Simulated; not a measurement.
# Pr2Co2SiC, r2SCAN: a self-consistent calculation at fixed positions

Program: an electronic-structure code (development build), plane waves with its own PAW datasets. The cell matches entry 4338730 of the Crystallography Open Database, at 1.000 times its volume per atom.

## Input

Lengths are in Å, energies in eV and positions fractional. Keys for the starting density, mixing and convergence are left out.

```yaml
crystal:
  lattice:
    - [-2.001467, 3.053328, 4.494762]
    - [4.002933, 0.0, 0.0]
    - [2.001467, 3.053328, -4.494762]
  atoms:
    - { symbol: Pr, position: [0.30991, 0.80991, 0.69009] }
    - { symbol: Pr, position: [0.69009, 0.19009, 0.30991] }
    - { symbol: Co, position: [0.7956, 0.5, 0.7956] }
    - { symbol: Co, position: [0.2044, 0.5, 0.2044] }
    - { symbol: Si, position: [0.0, 0.0, 0.0] }
    - { symbol: C, position: [0.5, 0.5, 0.5] }
kpoints:
  mp_grid: { grid: [4, 5, 4], shift: [0.0, 0.0, 0.0] }
magnetization:
  spin_polarized: false
scf:
  occupations: { method: fermi_dirac, width: 0.0486 }
  lower_state_search: standard
hamiltonian:
  pseudopotentials: { kind: paw }
  xc: r2scan
basis:
  ecutwfc: 500
```

## Result

- Free energy: -25050.7839 eV per cell, -4175.1306 eV per atom (its zero depends on the PAW datasets)
- Energy extrapolated to zero smearing: -25050.6630 eV per cell
- Valence electrons: 68
- k-points at the start of the run: 27
- Spin: not polarised

Electrons near each atom are the smooth valence density's integral over a sphere (radii in Å: Pr 1.40, Co 1.39, Si 1.40, C 1.06). The spheres may overlap, only waves up to 11 Å⁻¹ are summed, and the values aren't ionic charges.

| Atom | Electrons |
|---|---|
| Pr 1 | 10.40 |
| Pr 2 | 10.40 |
| Co 3 | 17.26 |
| Co 4 | 17.26 |
| Si 5 | 3.46 |
| C 6 | 3.96 |

Long-wave Fourier components of the smooth valence density, as its integral over the cell times exp(-iG·r), in electrons:

| h k l | d, Å | Re | Im |
|---|---|---|---|
| 0 0 1 | 5.051 | 1.02 | 0.00 |
| 1 0 0 | 5.051 | 1.02 | 0.00 |
| 1 0 -1 | 4.495 | 22.7 | 0.00 |
| 0 1 0 | 3.657 | -23.6 | 0.00 |
| 1 -1 -1 | 3.657 | -23.6 | 0.00 |
| 0 1 1 | 3.348 | -16.3 | 0.00 |
| 1 -1 0 | 3.348 | -16.3 | 0.00 |
| 1 0 1 | 3.053 | -6.42 | 0.00 |
| 1 0 -2 | 2.690 | 13.8 | 0.00 |
| 2 0 -1 | 2.690 | 13.8 | 0.00 |
| 0 1 -1 | 2.685 | 2.99 | 0.00 |
| 1 1 0 | 2.685 | 2.99 | 0.00 |
| 1 -1 -2 | 2.685 | 2.99 | 0.00 |
| 2 -1 -1 | 2.685 | 2.99 | 0.00 |

This state isn't known to be the ground state.
